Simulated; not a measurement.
# Ba3P3Na3, PBE: a self-consistent calculation at fixed positions

Program: an electronic-structure code (development build), plane waves with its own PAW datasets. The cell is a slab in vacuum. It was generated, and needn't be a real material.

## Input

Lengths are in Å, energies in eV and positions fractional. Keys for the starting density, mixing and convergence are left out.

```yaml
crystal:
  lattice:
    - [8.279812, 0.0, 0.0]
    - [4.702963, -6.6972, 0.0]
    - [0.0, 0.0, 14.450608]
  atoms:
    - { symbol: Ba, position: [0.424905, 0.59319, 0.084463] }
    - { symbol: Ba, position: [0.003744, 0.41155, 0.079707] }
    - { symbol: Ba, position: [0.592759, 0.995002, 0.082423] }
    - { symbol: P, position: [0.293539, 0.384778, 0.251938] }
    - { symbol: P, position: [0.646089, 0.71897, 0.241686] }
    - { symbol: Na, position: [0.762245, 0.255239, 0.242408] }
    - { symbol: Na, position: [0.991982, 0.782625, 0.237742] }
    - { symbol: Na, position: [0.206689, 0.040156, 0.243534] }
    - { symbol: P, position: [0.004119, 0.998702, 0.081432] }
kpoints:
  mp_grid: { grid: [3, 3, 1], shift: [0.0, 0.0, 0.0] }
magnetization:
  spin_polarized: false
scf:
  occupations: { method: fermi_dirac, width: 0.0328 }
  lower_state_search: "off"
hamiltonian:
  pseudopotentials: { kind: paw }
  xc: pbe
basis:
  ecutwfc: 420
```

## Result

- Free energy: -24576.2104 eV per cell, -2730.6900 eV per atom (its zero depends on the PAW datasets)
- Energy extrapolated to zero smearing: -24576.2092 eV per cell
- Valence electrons: 72
- k-points at the start of the run: 5
- Spin: not polarised

Electrons near each atom are the smooth valence density's integral over a sphere (radii in Å: Ba 1.40, P 1.39, Na 1.40). The spheres may overlap, only waves up to 11 Å⁻¹ are summed, and the values aren't ionic charges.

| Atom | Electrons |
|---|---|
| Ba 1 | 7.36 |
| Ba 2 | 7.36 |
| Ba 3 | 7.37 |
| P 4 | 4.10 |
| P 5 | 4.16 |
| Na 6 | 8.24 |
| Na 7 | 8.31 |
| Na 8 | 8.25 |
| P 9 | 4.23 |

Long-wave Fourier components of the smooth valence density, as its integral over the cell times exp(-iG·r), in electrons:

| h k l | d, Å | Re | Im |
|---|---|---|---|
| 0 0 1 | 14.451 | 30.3 | -52.7 |
| 1 1 0 | 7.303 | 3.51 | -1.15 |
| 0 0 2 | 7.225 | -19.2 | -27.8 |
| 1 0 0 | 6.776 | 5.92 | 0.39 |
| 0 1 0 | 6.697 | 4.32 | -0.31 |
| 1 1 1 | 6.518 | -1.10 | -4.90 |
| 1 1 -1 | 6.518 | 0.26 | 3.45 |
| 1 0 1 | 6.135 | 0.13 | -5.46 |
| 1 0 -1 | 6.135 | -0.10 | 6.91 |
| 0 1 1 | 6.076 | -0.48 | -3.94 |
| 0 1 -1 | 6.076 | 0.49 | 5.32 |
| 1 1 2 | 5.136 | -5.96 | -0.16 |
| 1 1 -2 | 5.136 | -5.00 | 0.11 |
| 1 0 2 | 4.943 | -6.22 | 0.01 |

This state isn't known to be the ground state.
